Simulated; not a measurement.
# B6Si, a composed functional: a self-consistent calculation at fixed positions

Program: an electronic-structure code (development build), plane waves with its own PAW datasets. The cell matches entry 1511645 of the Crystallography Open Database, at 1.015 times its volume per atom.

## Input

Lengths are in Å, energies in eV and positions fractional. Keys for the starting density, mixing and convergence are left out.

```yaml
crystal:
  lattice:
    - [4.150491, 0.0, 0.0]
    - [0.0, 4.150491, 0.0]
    - [0.0, 0.0, 4.150491]
  atoms:
    - { symbol: B, position: [0.21, 0.5, 0.5] }
    - { symbol: B, position: [0.5, 0.21, 0.5] }
    - { symbol: B, position: [0.79, 0.5, 0.5] }
    - { symbol: B, position: [0.5, 0.79, 0.5] }
    - { symbol: B, position: [0.5, 0.5, 0.21] }
    - { symbol: B, position: [0.5, 0.5, 0.79] }
    - { symbol: Si, position: [0.0, 0.0, 0.0] }
kpoints:
  mp_grid: { grid: [4, 4, 4], shift: [0.5, 0.5, 0.5] }
magnetization:
  spin_polarized: false
scf:
  occupations: { method: fermi_dirac, width: 0.0448 }
  lower_state_search: "off"
hamiltonian:
  pseudopotentials: { kind: paw }
  xc: { exchange: pbe, correlation: lda }
basis:
  ecutwfc: 420
```

## Result

- Free energy: -1606.0000 eV per cell, -229.4286 eV per atom (its zero depends on the PAW datasets)
- Energy extrapolated to zero smearing: -1606.0000 eV per cell
- Valence electrons: 22
- k-points at the start of the run: 4
- Spin: not polarised

Electrons near each atom are the smooth valence density's integral over a sphere (radii in Å: B 1.15, Si 1.40). The spheres may overlap, only waves up to 11 Å⁻¹ are summed, and the values aren't ionic charges.

| Atom | Electrons |
|---|---|
| B 1 | 3.65 |
| B 2 | 3.65 |
| B 3 | 3.65 |
| B 4 | 3.65 |
| B 5 | 3.65 |
| B 6 | 3.65 |
| Si 7 | 2.45 |

Long-wave Fourier components of the smooth valence density, as its integral over the cell times exp(-iG·r), in electrons:

| h k l | d, Å | Re | Im |
|---|---|---|---|
| 0 0 1 | 4.151 | -5.42 | 0.00 |
| 0 1 0 | 4.151 | -5.42 | 0.00 |
| 1 0 0 | 4.151 | -5.42 | 0.00 |
| 0 1 1 | 2.935 | 2.26 | 0.00 |
| 0 1 -1 | 2.935 | 2.26 | 0.00 |
| 1 0 1 | 2.935 | 2.26 | 0.00 |
| 1 0 -1 | 2.935 | 2.26 | 0.00 |
| 1 1 0 | 2.935 | 2.26 | 0.00 |
| 1 -1 0 | 2.935 | 2.26 | 0.00 |
| 1 1 1 | 2.396 | 1.87 | 0.00 |
| 1 1 -1 | 2.396 | 1.87 | 0.00 |
| 1 -1 1 | 2.396 | 1.87 | 0.00 |
| 1 -1 -1 | 2.396 | 1.87 | 0.00 |
| 0 0 2 | 2.075 | 1.61 | 0.00 |

This state isn't known to be the ground state.
